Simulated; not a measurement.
# Sm2O2, PBE +U: a self-consistent calculation at fixed positions

Program: an electronic-structure code (development build), plane waves with its own PAW datasets. The cell is a known structure type with other elements put in, at an estimated volume. It was generated, and needn't be a real material.

## Input

Lengths are in Å, energies in eV and positions fractional. Keys for the starting density, mixing and convergence are left out.

```yaml
crystal:
  lattice:
    - [5.06048835, 2.53024417, 2.53024417]
    - [2.53024417, 5.06048835, 2.53024417]
    - [2.53024417, 2.53024417, 5.06048835]
  symmetry: { detect: false, time_reversal: true }
  atoms:
    - { symbol: Sm, position: [0.0, 0.0, 0.0], spin: 6.0 }
    - { symbol: Sm, position: [0.5, 0.5, 0.5], spin: 6.0 }
    - { symbol: O, position: [0.25, 0.25, 0.25] }
    - { symbol: O, position: [0.75, 0.75, 0.75] }
kpoints:
  mp_grid: { grid: [6, 6, 6], shift: [0.0, 0.0, 0.0] }
magnetization:
  spin_polarized: true
scf:
  occupations: { method: fermi_dirac }
hamiltonian:
  pseudopotentials: { kind: paw }
  xc: pbe
  hubbard:
    projectors: all-electron-ortho-atomic
    sites: [{ species: Sm, l: f, u_eff: 3.14 }]
basis:
  ecutwfc: 420
```

## Result

- Free energy: -17629.0693 eV per cell, -4407.2673 eV per atom (its zero depends on the PAW datasets)
- Energy extrapolated to zero smearing: -17629.0340 eV per cell
- Valence electrons: 44
- k-points at the start of the run: 112
- Spin: collinear
- Total spin moment of the cell: about 11.9 μB

Electrons near each atom are the smooth valence density's integral over a sphere (radii in Å: Sm 1.40, O 0.95). The spheres may overlap, only waves up to 11 Å⁻¹ are summed, and the values aren't ionic charges. The spin moments are the program's own, from other spheres that don't overlap.

| Atom | Electrons | Spin moment, μB |
|---|---|---|
| Sm 1 | 13.91 | 5.61 |
| Sm 2 | 13.91 | 5.61 |
| O 3 | 5.64 | -0.08 |
| O 4 | 5.64 | -0.08 |

Long-wave Fourier components of the smooth valence density, as its integral over the cell times exp(-iG·r), in electrons:

| h k l | d, Å | Re | Im |
|---|---|---|---|
| 1 1 0 | 2.922 | 8.32 | 0.00 |
| 0 1 1 | 2.922 | 8.33 | 0.00 |
| 1 0 1 | 2.922 | 8.32 | 0.00 |
| 2 2 2 | 2.922 | 8.34 | 0.00 |
| 1 1 2 | 2.530 | 22.8 | 0.00 |
| 2 1 1 | 2.530 | 22.8 | 0.00 |
| 1 2 1 | 2.530 | 22.8 | 0.00 |
| 0 1 -1 | 1.789 | 13.4 | 0.00 |
| 1 0 -1 | 1.789 | 13.4 | 0.00 |
| 1 -1 0 | 1.789 | 13.4 | 0.00 |
| 2 3 3 | 1.789 | 13.4 | 0.00 |
| 3 2 3 | 1.789 | 13.4 | 0.00 |
| 3 3 2 | 1.789 | 13.4 | 0.00 |
| 0 1 2 | 1.711 | 0.04 | 0.00 |

This state isn't known to be the ground state. An open f shell has many self-consistent states, and a run often ends in a higher one.
